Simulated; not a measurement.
# PdF, CAM-B3LYP: a self-consistent calculation at fixed positions

Program: an electronic-structure code (development build), plane waves with its own PAW datasets. The cell is a known structure type with other elements put in, at an estimated volume. It was generated, and needn't be a real material.

## Input

Lengths are in Å, energies in eV and positions fractional. Keys for the starting density, mixing and convergence are left out.

```yaml
crystal:
  lattice:
    - [0.0, 2.155709, 2.155709]
    - [2.155709, 0.0, 2.155709]
    - [2.155709, 2.155709, 0.0]
  atoms:
    - { symbol: Pd, position: [0.0, 0.0, 0.0], spin: 1.0 }
    - { symbol: F, position: [0.25, 0.25, 0.25], spin: 0.0 }
kpoints:
  mp_grid: { grid: [7, 7, 7], shift: [0, 0, 0] }
magnetization:
  spin_polarized: true
scf:
  occupations: { method: fermi_dirac }
hamiltonian:
  pseudopotentials: { kind: paw }
  xc: cam_b3lyp
basis:
  ecutwfc: 420
```

## Result

- Free energy: -7794.3345 eV per cell, -3897.1673 eV per atom (its zero depends on the PAW datasets)
- Energy extrapolated to zero smearing: -7794.3337 eV per cell
- Valence electrons: 25
- k-points at the start of the run: 20
- Spin: collinear
- Total spin moment of the cell: about 1.1 μB

Electrons near each atom are the smooth valence density's integral over a sphere (radii in Å: Pd 1.40, F 0.96). The spheres may overlap, only waves up to 11 Å⁻¹ are summed, and the values aren't ionic charges. The spin moments are the program's own, from other spheres that don't overlap.

| Atom | Electrons | Spin moment, μB |
|---|---|---|
| Pd 1 | 18.52 | 0.77 |
| F 2 | 7.16 | 0.17 |

Long-wave Fourier components of the smooth valence density, as its integral over the cell times exp(-iG·r), in electrons:

| h k l | d, Å | Re | Im |
|---|---|---|---|
| 0 0 1 | 2.489 | 9.91 | -4.79 |
| 0 1 0 | 2.489 | 9.91 | -4.79 |
| 1 0 0 | 2.489 | 9.91 | -4.79 |
| 1 1 1 | 2.489 | 9.91 | 4.79 |
| 0 1 1 | 2.156 | 3.89 | 0.00 |
| 1 0 1 | 2.156 | 4.07 | 0.00 |
| 1 1 0 | 2.156 | 4.07 | 0.00 |
| 0 1 -1 | 1.524 | 7.26 | 0.00 |
| 1 0 -1 | 1.524 | 7.24 | 0.00 |
| 1 1 2 | 1.524 | 7.24 | 0.00 |
| 1 2 1 | 1.524 | 7.24 | 0.00 |
| 1 -1 0 | 1.524 | 7.24 | 0.00 |
| 2 1 1 | 1.524 | 7.26 | 0.00 |
| 0 1 2 | 1.300 | 2.68 | 2.08 |

A later search on this cell and these settings reached a state 20 meV per atom lower, so the state above isn't the ground state.
